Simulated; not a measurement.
# Mg4Li4I4, PBE: a self-consistent calculation at fixed positions

Program: an electronic-structure code (development build), plane waves with its own PAW datasets. The cell is a known structure type with other elements put in, then strained and with its atoms displaced. It was generated, and needn't be a real material.

## Input

Lengths are in Å, energies in eV and positions fractional. Keys for the starting density, mixing and convergence are left out.

```yaml
crystal:
  lattice:
    - [8.977894, 0.089012, -0.000689]
    - [0.043606, 4.356204, -0.0639]
    - [-0.000483, -0.091366, 6.3484]
  atoms:
    - { symbol: Mg, position: [0.150031, 0.236928, 0.010318] }
    - { symbol: Mg, position: [0.346504, 0.759671, 0.513181] }
    - { symbol: Mg, position: [0.640121, 0.251025, 0.503834] }
    - { symbol: Mg, position: [0.859321, 0.737009, 0.968299] }
    - { symbol: Li, position: [0.10007, 0.249772, 0.515778] }
    - { symbol: Li, position: [0.420298, 0.724564, 0.025095] }
    - { symbol: Li, position: [0.59031, 0.219568, 0.967075] }
    - { symbol: Li, position: [0.906471, 0.736353, 0.47468] }
    - { symbol: I, position: [0.391206, 0.25253, 0.281011] }
    - { symbol: I, position: [0.12734, 0.763983, 0.772456] }
    - { symbol: I, position: [0.884376, 0.243105, 0.250111] }
    - { symbol: I, position: [0.63435, 0.762879, 0.718086] }
kpoints:
  mp_grid: { grid: [2, 4, 3], shift: [0.0, 0.0, 0.5] }
magnetization:
  spin_polarized: false
scf:
  occupations: { method: fermi_dirac }
  lower_state_search: "off"
hamiltonian:
  pseudopotentials: { kind: paw }
  xc: pbe
basis:
  ecutwfc: 420
```

## Result

- Free energy: -38559.6670 eV per cell, -3213.3056 eV per atom (its zero depends on the PAW datasets)
- Energy extrapolated to zero smearing: -38559.5617 eV per cell
- Valence electrons: 120
- k-points at the start of the run: 14
- Spin: not polarised

Electrons near each atom are the smooth valence density's integral over a sphere (radii in Å: Mg 1.40, Li 1.40, I 1.40). The spheres may overlap, only waves up to 11 Å⁻¹ are summed, and the values aren't ionic charges.

| Atom | Electrons |
|---|---|
| Mg 1 | 9.16 |
| Mg 2 | 9.21 |
| Mg 3 | 9.28 |
| Mg 4 | 9.14 |
| Li 5 | 2.86 |
| Li 6 | 2.76 |
| Li 7 | 2.84 |
| Li 8 | 2.89 |
| I 9 | 15.28 |
| I 10 | 15.30 |
| I 11 | 15.24 |
| I 12 | 15.32 |

Long-wave Fourier components of the smooth valence density, as its integral over the cell times exp(-iG·r), in electrons:

| h k l | d, Å | Re | Im |
|---|---|---|---|
| 1 0 0 | 8.977 | 0.00 | 0.23 |
| 0 0 1 | 6.346 | -3.94 | 1.97 |
| 1 0 1 | 5.183 | 16.9 | -0.85 |
| 1 0 -1 | 5.181 | 19.2 | -2.25 |
| 2 0 0 | 4.488 | -2.58 | -0.60 |
| 0 1 0 | 4.354 | 2.85 | -0.14 |
| 1 1 0 | 3.949 | 0.00 | 0.87 |
| 1 -1 0 | 3.887 | 0.32 | -2.34 |
| 2 0 1 | 3.665 | 44.8 | -6.97 |
| 2 0 -1 | 3.664 | -43.7 | 4.70 |
| 0 1 -1 | 3.640 | 46.5 | -0.13 |
| 0 1 1 | 3.543 | -46.2 | 3.13 |
| 1 1 -1 | 3.393 | -13.9 | 1.50 |
| 1 -1 1 | 3.354 | 17.7 | -0.76 |

This state isn't known to be the ground state.
